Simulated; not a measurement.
# Tm2As2, r2SCAN +U: a self-consistent calculation at fixed positions

Program: an electronic-structure code (development build), plane waves with its own PAW datasets. The cell is a known structure type with other elements put in, at an estimated volume. It was generated, and needn't be a real material.

## Input

Lengths are in Å, energies in eV and positions fractional. Keys for the starting density, mixing and convergence are left out.

```yaml
crystal:
  lattice:
    - [5.81615704, 2.90807852, 2.90807852]
    - [2.90807852, 5.81615704, 2.90807852]
    - [2.90807852, 2.90807852, 5.81615704]
  atoms:
    - { symbol: Tm, position: [0.0, 0.0, 0.0], spin: 2.0 }
    - { symbol: Tm, position: [0.5, 0.5, 0.5], spin: -2.0 }
    - { symbol: As, position: [0.25, 0.25, 0.25] }
    - { symbol: As, position: [0.75, 0.75, 0.75] }
kpoints:
  mp_grid: { grid: [5, 5, 5], shift: [0.0, 0.0, 0.0] }
magnetization:
  spin_polarized: true
scf:
  occupations: { method: gaussian, width: 0.0229 }
hamiltonian:
  pseudopotentials: { kind: paw }
  xc: r2scan
  hubbard:
    sites: [{ species: Tm, l: f, u_eff: 3.33 }]
    projectors: all-electron-ortho-atomic
basis:
  ecutwfc: 500
```

## Result

- Free energy: -35580.7287 eV per cell, -8895.1822 eV per atom (its zero depends on the PAW datasets)
- Energy extrapolated to zero smearing: -35580.7284 eV per cell
- Valence electrons: 76
- k-points at the start of the run: 63 (the crystal's symmetry wasn't imposed)
- Spin: collinear
- Total spin moment of the cell: about 0.0 μB

Electrons near each atom are the smooth valence density's integral over a sphere (radii in Å: Tm 1.40, As 1.40). The spheres may overlap, only waves up to 11 Å⁻¹ are summed, and the values aren't ionic charges. The spin moments are the program's own, from other spheres that don't overlap.

| Atom | Electrons | Spin moment, μB |
|---|---|---|
| Tm 1 | 20.55 | 1.95 |
| Tm 2 | 20.55 | -1.95 |
| As 3 | 14.22 | 0.00 |
| As 4 | 14.22 | 0.00 |

Long-wave Fourier components of the smooth valence density, as its integral over the cell times exp(-iG·r), in electrons:

| h k l | d, Å | Re | Im |
|---|---|---|---|
| 2 2 2 | 3.358 | 11.3 | 0.00 |
| 0 1 1 | 3.358 | 11.2 | 0.00 |
| 1 1 0 | 3.358 | 11.2 | 0.00 |
| 1 0 1 | 3.358 | 11.2 | 0.00 |
| 1 1 2 | 2.908 | 50.4 | 0.00 |
| 2 1 1 | 2.908 | 50.4 | 0.00 |
| 1 2 1 | 2.908 | 50.4 | 0.00 |
| 1 0 -1 | 2.056 | 38.2 | 0.00 |
| 0 1 -1 | 2.056 | 38.2 | 0.00 |
| 1 -1 0 | 2.056 | 38.2 | 0.00 |
| 2 3 3 | 2.056 | 38.2 | 0.00 |
| 3 2 3 | 2.056 | 38.2 | 0.00 |
| 3 3 2 | 2.056 | 38.2 | 0.00 |
| 1 2 3 | 1.754 | 7.73 | 0.00 |

This state isn't known to be the ground state. An open f shell has many self-consistent states, and a run often ends in a higher one.
